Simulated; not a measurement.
# Ag3Ca3As2, a composed functional: a self-consistent calculation at fixed positions

Program: an electronic-structure code (development build), plane waves with its own PAW datasets. The cell is a crystal's, with a point defect. It was generated, and needn't be a real material.

## Input

Lengths are in Å, energies in eV and positions fractional. Keys for the starting density, mixing and convergence are left out.

```yaml
crystal:
  lattice:
    - [7.081508, 0.051561, -0.049399]
    - [-3.496101, 6.026401, 0.043037]
    - [-0.02928, 0.012551, 4.255078]
  atoms:
    - { symbol: Ag, position: [0.237118, 0.997695, 0.026531] }
    - { symbol: Ag, position: [0.762109, 0.764123, 0.013123] }
    - { symbol: Ag, position: [0.994857, 0.256695, 0.981644] }
    - { symbol: Ca, position: [0.563054, 0.997766, 0.494617] }
    - { symbol: Ca, position: [0.415955, 0.416333, 0.503591] }
    - { symbol: Ca, position: [0.985841, 0.587979, 0.50559] }
    - { symbol: As, position: [0.349448, 0.66848, 0.994772] }
    - { symbol: As, position: [0.650575, 0.329093, 0.991455] }
kpoints:
  mp_grid: { grid: [3, 3, 4], shift: [0.5, 0.0, 0.0] }
magnetization:
  spin_polarized: false
scf:
  occupations: { method: fermi_dirac }
  lower_state_search: "off"
hamiltonian:
  pseudopotentials: { kind: paw }
  xc:
    exchange: { pbe: { weight: 1.0, kappa: 0.771, mu: 0.1072 } }
    correlation: lda
basis:
  ecutwfc: 420
```

## Result

- Free energy: -37752.9520 eV per cell, -4719.1190 eV per atom (its zero depends on the PAW datasets)
- Energy extrapolated to zero smearing: -37752.8971 eV per cell
- Valence electrons: 117
- k-points at the start of the run: 19
- Spin: not polarised

Electrons near each atom are the smooth valence density's integral over a sphere (radii in Å: Ag 1.40, Ca 1.40, As 1.40). The spheres may overlap, only waves up to 11 Å⁻¹ are summed, and the values aren't ionic charges.

| Atom | Electrons |
|---|---|
| Ag 1 | 18.10 |
| Ag 2 | 18.09 |
| Ag 3 | 18.07 |
| Ca 4 | 8.52 |
| Ca 5 | 8.52 |
| Ca 6 | 8.46 |
| As 7 | 14.23 |
| As 8 | 14.25 |

Long-wave Fourier components of the smooth valence density, as its integral over the cell times exp(-iG·r), in electrons:

| h k l | d, Å | Re | Im |
|---|---|---|---|
| 1 0 0 | 6.151 | -2.64 | 0.31 |
| 1 -1 0 | 6.073 | -0.54 | -1.34 |
| 0 1 0 | 6.052 | -1.10 | 0.41 |
| 0 0 1 | 4.255 | 48.7 | -0.82 |
| 2 -1 0 | 3.540 | 1.88 | 13.7 |
| 1 1 0 | 3.528 | 1.32 | -14.7 |
| 1 0 -1 | 3.514 | 9.38 | -0.28 |
| 1 -1 -1 | 3.509 | 12.3 | 3.28 |
| 0 1 1 | 3.491 | 11.1 | -3.59 |
| 1 0 1 | 3.485 | 6.77 | 1.84 |
| 1 -2 0 | 3.483 | 1.71 | -18.1 |
| 0 1 -1 | 3.471 | 5.19 | 3.38 |
| 1 -1 1 | 3.460 | 5.28 | -0.10 |
| 2 0 0 | 3.075 | -6.48 | 2.67 |

This state isn't known to be the ground state.
